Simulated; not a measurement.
# Cl2O2Mn2, PBE: a self-consistent calculation at fixed positions

Program: an electronic-structure code (development build), plane waves with its own PAW datasets. The cell is a known structure type with other elements put in, then strained and with its atoms displaced. It was generated, and needn't be a real material.

## Input

Lengths are in Å, energies in eV and positions fractional. Keys for the starting density, mixing and convergence are left out.

```yaml
crystal:
  lattice:
    - [3.624723, 0.001717, -0.033082]
    - [0.001717, 3.569262, -0.012179]
    - [-0.056074, -0.020643, 6.070779]
  atoms:
    - { symbol: Cl, position: [0.0001, 0.509252, 0.62811] }
    - { symbol: Cl, position: [0.497638, 0.001575, 0.361953] }
    - { symbol: O, position: [0.996812, 0.995958, 0.995072] }
    - { symbol: O, position: [0.512753, 0.489415, 0.001704] }
    - { symbol: Mn, position: [0.99138, 0.501028, 0.187347] }
    - { symbol: Mn, position: [0.479443, 0.002531, 0.808003] }
kpoints:
  mp_grid: { grid: [5, 5, 3], shift: [0.0, 0.5, 0.0] }
magnetization:
  spin_polarized: false
scf:
  occupations: { method: fermi_dirac }
  lower_state_search: "off"
hamiltonian:
  pseudopotentials: { kind: paw }
  xc: pbe
basis:
  ecutwfc: 420
```

## Result

- Free energy: -11087.8902 eV per cell, -1847.9817 eV per atom (its zero depends on the PAW datasets)
- Energy extrapolated to zero smearing: -11087.6829 eV per cell
- Valence electrons: 56
- k-points at the start of the run: 38
- Spin: not polarised

Electrons near each atom are the smooth valence density's integral over a sphere (radii in Å: Cl 1.28, O 0.95, Mn 1.40). The spheres may overlap, only waves up to 11 Å⁻¹ are summed, and the values aren't ionic charges.

| Atom | Electrons |
|---|---|
| Cl 1 | 6.20 |
| Cl 2 | 6.20 |
| O 3 | 5.52 |
| O 4 | 5.53 |
| Mn 5 | 14.23 |
| Mn 6 | 14.20 |

Long-wave Fourier components of the smooth valence density, as its integral over the cell times exp(-iG·r), in electrons:

| h k l | d, Å | Re | Im |
|---|---|---|---|
| 0 0 1 | 6.070 | 13.2 | 0.01 |
| 1 0 0 | 3.624 | 0.09 | -0.43 |
| 0 1 0 | 3.569 | 0.02 | -0.10 |
| 1 0 -1 | 3.137 | -1.62 | 14.1 |
| 1 0 1 | 3.087 | 1.91 | -13.5 |
| 0 1 -1 | 3.086 | -0.15 | -14.6 |
| 0 1 1 | 3.068 | -0.08 | 13.9 |
| 0 0 2 | 3.035 | -6.80 | -0.30 |
| 1 1 0 | 2.544 | -15.9 | -1.24 |
| 1 -1 0 | 2.542 | -15.9 | -2.72 |
| 1 1 -1 | 2.361 | 3.37 | -0.60 |
| 1 -1 -1 | 2.351 | 3.00 | -1.22 |
| 1 0 -2 | 2.348 | -0.53 | 16.9 |
| 1 -1 1 | 2.338 | 4.42 | -0.92 |

This state isn't known to be the ground state.
